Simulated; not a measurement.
# Se2P2Ca4, PBE with spin-orbit coupling: a self-consistent calculation at fixed positions

Program: an electronic-structure code (development build), plane waves with its own PAW datasets. The cell is a known structure type with other elements put in, then strained and with its atoms displaced. It was generated, and needn't be a real material.

## Input

Lengths are in Å, energies in eV and positions fractional. Keys for the starting density, mixing and convergence are left out.

```yaml
crystal:
  lattice:
    - [4.683588, 3.569434, -0.017612]
    - [4.695493, -3.58519, 0.003812]
    - [0.008697, 0.01787, -5.951452]
  atoms:
    - { symbol: Se, position: [0.510621, 0.4957, 0.997676] }
    - { symbol: Se, position: [0.501499, 0.494138, 0.50686] }
    - { symbol: P, position: [0.245382, 0.74536, 0.72512] }
    - { symbol: P, position: [0.754338, 0.233992, 0.254241] }
    - { symbol: Ca, position: [0.671517, 0.980675, 0.745984] }
    - { symbol: Ca, position: [0.301183, 0.02597, 0.242169] }
    - { symbol: Ca, position: [0.976454, 0.675536, 0.250891] }
    - { symbol: Ca, position: [0.026688, 0.31597, 0.744077] }
kpoints:
  mp_grid: { grid: [3, 3, 3], shift: [0.5, 0.5, 0.5] }
magnetization:
  noncollinear: true
  spin_orbit: true
scf:
  occupations: { method: fermi_dirac, width: 0.1329 }
hamiltonian:
  pseudopotentials: { kind: paw_fr }
  xc: pbe
basis:
  ecutwfc: 420
```

## Result

- Free energy: -19720.5200 eV per cell, -2465.0650 eV per atom (its zero depends on the PAW datasets)
- Energy extrapolated to zero smearing: -19720.3855 eV per cell
- Valence electrons: 82
- k-points at the start of the run: 14
- Spin: spinor wavefunctions, with every site's spin moment under 0.01 μB

Electrons near each atom are the smooth valence density's integral over a sphere (radii in Å: Se 1.40, P 1.39, Ca 1.40). The spheres may overlap, only waves up to 11 Å⁻¹ are summed, and the values aren't ionic charges.

| Atom | Electrons |
|---|---|
| Se 1 | 15.12 |
| Se 2 | 15.27 |
| P 3 | 4.61 |
| P 4 | 4.54 |
| Ca 5 | 8.40 |
| Ca 6 | 8.41 |
| Ca 7 | 8.40 |
| Ca 8 | 8.41 |

Long-wave Fourier components of the smooth valence density, as its integral over the cell times exp(-iG·r), in electrons:

| h k l | d, Å | Re | Im |
|---|---|---|---|
| 0 0 1 | 5.951 | -0.86 | 0.78 |
| 0 1 0 | 5.698 | -18.9 | -1.42 |
| 1 0 0 | 5.679 | -18.5 | 0.37 |
| 1 1 0 | 4.689 | 17.5 | -0.37 |
| 1 0 1 | 4.122 | -4.94 | -1.18 |
| 0 1 -1 | 4.122 | -4.43 | 0.61 |
| 0 1 1 | 4.109 | 4.96 | -0.88 |
| 1 0 -1 | 4.095 | 4.28 | 2.53 |
| 1 1 1 | 3.689 | -0.65 | -0.98 |
| 1 1 -1 | 3.678 | -0.07 | -1.22 |
| 1 -1 0 | 3.577 | 12.3 | -1.60 |
| 1 -1 1 | 3.074 | -20.8 | -1.25 |
| 1 -1 -1 | 3.058 | 21.5 | -0.88 |
| 0 0 2 | 2.976 | -3.95 | -2.24 |

This state isn't known to be the ground state.
